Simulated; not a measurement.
# KF3Co, revPBE +U with spin-orbit coupling: a self-consistent calculation at fixed positions

Program: an electronic-structure code (development build), plane waves with its own PAW datasets. The cell is strained, with displaced atoms. It was generated, and needn't be a real material.

## Input

Lengths are in Å, energies in eV and positions fractional. Keys for the starting density, mixing and convergence are left out.

```yaml
crystal:
  lattice:
    - [4.10889, 0.046396, -0.030092]
    - [0.046396, 4.191475, -0.01371]
    - [-0.030092, -0.01371, 4.125682]
  atoms:
    - { symbol: K, position: [0.009707, 0.015907, 0.966321] }
    - { symbol: F, position: [0.033386, 0.470134, 0.502678] }
    - { symbol: F, position: [0.555084, 0.037312, 0.494878] }
    - { symbol: F, position: [0.517933, 0.486208, 0.962065] }
    - { symbol: Co, position: [0.42928, 0.5691, 0.522287], spin: 3, spin_axis: [-0.00729, -0.00332, 0.99997] }
kpoints:
  mp_grid: { grid: [5, 4, 4], shift: [0.5, 0.0, 0.5] }
magnetization:
  noncollinear: true
  spin_orbit: true
scf:
  occupations: { method: gaussian, width: 0.1284 }
hamiltonian:
  pseudopotentials: { kind: paw_fr }
  xc: revpbe
  hubbard:
    projectors: all-electron-ortho-atomic
    sites: [{ species: Co, l: d, u_eff: 2.54 }]
basis:
  ecutwfc: 420
```

## Result

- Free energy: -9101.4375 eV per cell, -1820.2875 eV per atom (its zero depends on the PAW datasets)
- Energy extrapolated to zero smearing: -9101.4375 eV per cell
- Valence electrons: 47
- k-points at the start of the run: 80
- Spin: spinor wavefunctions
- Total spin moment of the cell: about (2.8, 0.6, 0.7) μB

Electrons near each atom are the smooth valence density's integral over a sphere (radii in Å: K 1.40, F 0.96, Co 1.39). The spheres may overlap, only waves up to 11 Å⁻¹ are summed, and the values aren't ionic charges. The spin moments are the program's own, under a smooth weight round each atom that overlaps its neighbours', so an atom can show some of a neighbour's spin and they needn't add up to the total.

| Atom | Electrons | Spin moment (x, y, z), μB |
|---|---|---|
| K 1 | 7.85 | 0.00, 0.00, 0.00 |
| F 2 | 6.83 | 0.37, 0.08, 0.09 |
| F 3 | 6.71 | 0.15, 0.03, 0.04 |
| F 4 | 6.74 | 0.22, 0.05, 0.06 |
| Co 5 | 17.06 | 2.46, 0.55, 0.62 |

Eigenvalues of the Hubbard occupation matrices (spin and orbital together):

- Co 5 3d: 0.06 0.10 0.14 0.99 0.99 1.00 1.00 1.00 1.00 1.00

Long-wave Fourier components of the smooth valence density, as its integral over the cell times exp(-iG·r), in electrons:

| h k l | d, Å | Re | Im |
|---|---|---|---|
| 0 1 0 | 4.191 | -12.7 | 2.10 |
| 0 0 1 | 4.125 | -14.1 | 4.68 |
| 1 0 0 | 4.108 | -12.3 | -4.88 |
| 1 1 0 | 2.967 | 12.7 | 2.33 |
| 0 1 -1 | 2.949 | 11.1 | -1.71 |
| 1 0 -1 | 2.932 | 9.60 | 6.40 |
| 0 1 1 | 2.931 | 10.1 | -5.87 |
| 1 -1 0 | 2.901 | 7.60 | 11.3 |
| 1 0 1 | 2.890 | 11.0 | 3.27 |
| 1 1 -1 | 2.426 | 6.16 | -7.21 |
| 1 1 1 | 2.392 | 6.49 | -0.03 |
| 1 -1 -1 | 2.380 | 11.5 | -14.5 |
| 1 -1 1 | 2.367 | 9.45 | -8.51 |
| 0 2 0 | 2.095 | 21.4 | -7.89 |

This state isn't known to be the ground state.
